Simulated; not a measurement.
# Ga4, r2SCAN: a self-consistent calculation at fixed positions

Program: an electronic-structure code (development build), plane waves with its own PAW datasets. The cell is a slab in vacuum. It was generated, and needn't be a real material.

## Input

Lengths are in Å, energies in eV and positions fractional. Keys for the starting density, mixing and convergence are left out.

```yaml
crystal:
  lattice:
    - [3.159339, 0.0, 0.0]
    - [0.013135, -4.300995, 0.0]
    - [0.0, 0.0, 20.4860192]
  atoms:
    - { symbol: Ga, position: [0.77191, 0.887843, 0.45427063] }
    - { symbol: Ga, position: [0.794785, 0.082878, 0.58508289] }
    - { symbol: Ga, position: [0.272184, 0.350655, 0.41491712] }
    - { symbol: Ga, position: [0.276774, 0.561215, 0.5492318] }
kpoints:
  mp_grid: { grid: [6, 4, 1], shift: [0.5, 0.0, 0.0] }
magnetization:
  spin_polarized: false
scf:
  occupations: { method: fermi_dirac }
  lower_state_search: "off"
hamiltonian:
  pseudopotentials: { kind: paw }
  xc: r2scan
efield:
  axis: 3
  dipole_correction: true
basis:
  ecutwfc: 500
```

## Result

- Free energy: -15159.7029 eV per cell, -3789.9257 eV per atom (its zero depends on the PAW datasets)
- Energy extrapolated to zero smearing: -15159.6809 eV per cell
- Valence electrons: 52
- k-points at the start of the run: 12
- Spin: not polarised

Electrons near each atom are the smooth valence density's integral over a sphere (radii in Å: Ga 1.40). The spheres may overlap, only waves up to 11 Å⁻¹ are summed, and the values aren't ionic charges.

| Atom | Electrons |
|---|---|
| Ga 1 | 11.91 |
| Ga 2 | 11.84 |
| Ga 3 | 11.82 |
| Ga 4 | 11.90 |

Long-wave Fourier components of the smooth valence density, as its integral over the cell times exp(-iG·r), in electrons:

| h k l | d, Å | Re | Im |
|---|---|---|---|
| 0 0 1 | 20.486 | -46.8 | 0.27 |
| 0 0 2 | 10.243 | 32.7 | -0.46 |
| 0 0 3 | 6.829 | -14.1 | 0.49 |
| 0 0 4 | 5.122 | -3.77 | -0.37 |
| 0 1 0 | 4.301 | 1.18 | -2.94 |
| 0 1 1 | 4.209 | -1.82 | 4.05 |
| 0 1 -1 | 4.209 | 0.02 | -1.08 |
| 0 0 5 | 4.097 | 17.0 | 0.10 |
| 0 1 2 | 3.966 | 1.58 | -1.08 |
| 0 1 -2 | 3.966 | -1.22 | 5.64 |
| 0 1 3 | 3.639 | -0.49 | -5.46 |
| 0 1 -3 | 3.639 | 1.84 | -8.20 |
| 0 0 6 | 3.414 | -23.6 | 0.27 |
| 0 1 4 | 3.294 | -1.10 | 13.6 |

This state isn't known to be the ground state.
